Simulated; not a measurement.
# As2Lu6, r2SCAN: a self-consistent calculation at fixed positions

Program: an electronic-structure code (development build), plane waves with its own PAW datasets. The cell is a known structure type with other elements put in, at an estimated volume. It was generated, and needn't be a real material.

## Input

Lengths are in Å, energies in eV and positions fractional. Keys for the starting density, mixing and convergence are left out.

```yaml
crystal:
  lattice:
    - [2.589849, 4.485747, 0.0]
    - [-2.589849, 4.485747, 0.0]
    - [0.0, 0.0, 9.206596]
  atoms:
    - { symbol: As, position: [0.3333, 0.3334, 0.25] }
    - { symbol: As, position: [0.6666, 0.6667, 0.75] }
    - { symbol: Lu, position: [0.0, 0.0, 0.25] }
    - { symbol: Lu, position: [0.0, 0.0, 0.75] }
    - { symbol: Lu, position: [0.3333, 0.3334, 0.583] }
    - { symbol: Lu, position: [0.6666, 0.6667, 0.083] }
    - { symbol: Lu, position: [0.3333, 0.3334, 0.917] }
    - { symbol: Lu, position: [0.6667, 0.6667, 0.417] }
kpoints:
  mp_grid: { grid: [4, 4, 2], shift: [0.0, 0.0, 0.5] }
magnetization:
  spin_polarized: false
scf:
  occupations: { method: fermi_dirac, width: 0.0657 }
  lower_state_search: "off"
hamiltonian:
  pseudopotentials: { kind: paw }
  xc: r2scan
basis:
  ecutwfc: 500
```

## Result

- Free energy: -98193.2186 eV per cell, -12274.1523 eV per atom (its zero depends on the PAW datasets)
- Energy extrapolated to zero smearing: -98193.1502 eV per cell
- Valence electrons: 180
- k-points at the start of the run: 16
- Spin: not polarised

Electrons near each atom are the smooth valence density's integral over a sphere (radii in Å: As 1.40, Lu 1.40). The spheres may overlap, only waves up to 11 Å⁻¹ are summed, and the values aren't ionic charges.

| Atom | Electrons |
|---|---|
| As 1 | 14.02 |
| As 2 | 14.02 |
| Lu 3 | 22.82 |
| Lu 4 | 22.82 |
| Lu 5 | 22.86 |
| Lu 6 | 22.86 |
| Lu 7 | 22.86 |
| Lu 8 | 22.86 |

Long-wave Fourier components of the smooth valence density, as its integral over the cell times exp(-iG·r), in electrons:

| h k l | d, Å | Re | Im |
|---|---|---|---|
| 0 0 2 | 4.603 | -24.6 | 0.00 |
| 0 1 0 | 4.486 | -12.2 | 0.02 |
| 1 0 0 | 4.486 | -12.2 | -0.01 |
| 1 1 0 | 4.486 | -12.2 | 0.01 |
| 0 1 1 | 4.033 | 13.7 | 0.00 |
| 0 1 -1 | 4.033 | -13.7 | 0.00 |
| 1 0 1 | 4.033 | 13.7 | -0.01 |
| 1 0 -1 | 4.033 | -13.7 | 0.00 |
| 1 1 1 | 4.033 | -13.7 | 0.00 |
| 1 1 -1 | 4.033 | 13.7 | -0.01 |
| 0 1 2 | 3.213 | -42.8 | 0.00 |
| 0 1 -2 | 3.213 | -42.8 | 0.00 |
| 1 0 2 | 3.213 | -42.8 | 0.01 |
| 1 0 -2 | 3.213 | -42.8 | -0.01 |

This state isn't known to be the ground state.
